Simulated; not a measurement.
# CoSbNiIr2Ga4, PBE: a self-consistent calculation at fixed positions

Program: an electronic-structure code (development build), plane waves with its own PAW datasets. The cell is a stack of two films. It was generated, and needn't be a real material.

## Input

Lengths are in Å, energies in eV and positions fractional. Keys for the starting density, mixing and convergence are left out.

```yaml
crystal:
  lattice:
    - [4.488267, 0.019145, 0.029018]
    - [2.253663, 3.927475, 0.012097]
    - [0.054027, -0.005093, 8.504595]
  atoms:
    - { symbol: Co, position: [0.474291, 0.868123, 0.294499] }
    - { symbol: Sb, position: [0.143791, 0.521047, 0.213748] }
    - { symbol: Ni, position: [0.491639, 0.866248, 0.031052] }
    - { symbol: Ir, position: [0.501406, 0.333083, 0.53273] }
    - { symbol: Ir, position: [0.003566, 0.325508, 0.835207] }
    - { symbol: Ga, position: [0.143032, 0.994002, 0.532944] }
    - { symbol: Ga, position: [0.840653, 0.661883, 0.530403] }
    - { symbol: Ga, position: [0.315265, 0.680983, 0.833905] }
    - { symbol: Ga, position: [0.667518, 0.991625, 0.848334] }
kpoints:
  mp_grid: { grid: [5, 5, 2], shift: [0.0, 0.0, 0.5] }
magnetization:
  spin_polarized: false
scf:
  occupations: { method: methfessel_paxton, width: 0.1182 }
  lower_state_search: "off"
hamiltonian:
  pseudopotentials: { kind: paw }
  xc: pbe
basis:
  ecutwfc: 420
```

## Result

- Free energy: -56451.5897 eV per cell, -6272.3989 eV per atom (its zero depends on the PAW datasets)
- Energy extrapolated to zero smearing: -56451.5904 eV per cell
- Valence electrons: 136
- k-points at the start of the run: 25
- Spin: not polarised

Electrons near each atom are the smooth valence density's integral over a sphere (radii in Å: Co 1.39, Sb 1.40, Ni 1.38, Ir 1.40, Ga 1.40). The spheres may overlap, only waves up to 11 Å⁻¹ are summed, and the values aren't ionic charges.

| Atom | Electrons |
|---|---|
| Co 1 | 16.73 |
| Sb 2 | 12.99 |
| Ni 3 | 18.19 |
| Ir 4 | 16.04 |
| Ir 5 | 16.04 |
| Ga 6 | 12.40 |
| Ga 7 | 12.39 |
| Ga 8 | 12.48 |
| Ga 9 | 12.88 |

Long-wave Fourier components of the smooth valence density, as its integral over the cell times exp(-iG·r), in electrons:

| h k l | d, Å | Re | Im |
|---|---|---|---|
| 0 0 1 | 8.504 | -2.58 | 9.80 |
| 0 0 2 | 4.252 | 8.53 | 14.1 |
| 0 1 0 | 3.918 | 8.20 | 20.4 |
| 1 1 0 | 3.906 | -21.1 | -13.4 |
| 1 0 0 | 3.883 | -19.7 | -11.4 |
| 1 1 1 | 3.563 | -14.9 | 5.04 |
| 0 1 -1 | 3.560 | -7.21 | 10.3 |
| 0 1 1 | 3.557 | 20.9 | 7.67 |
| 1 0 1 | 3.548 | -16.9 | 9.83 |
| 1 1 -1 | 3.535 | -7.78 | -22.9 |
| 1 0 -1 | 3.517 | 0.61 | -14.4 |
| 1 1 2 | 2.892 | 8.44 | -4.82 |
| 1 0 2 | 2.884 | -9.63 | 6.54 |
| 0 1 -2 | 2.883 | 10.2 | -6.02 |

This state isn't known to be the ground state.
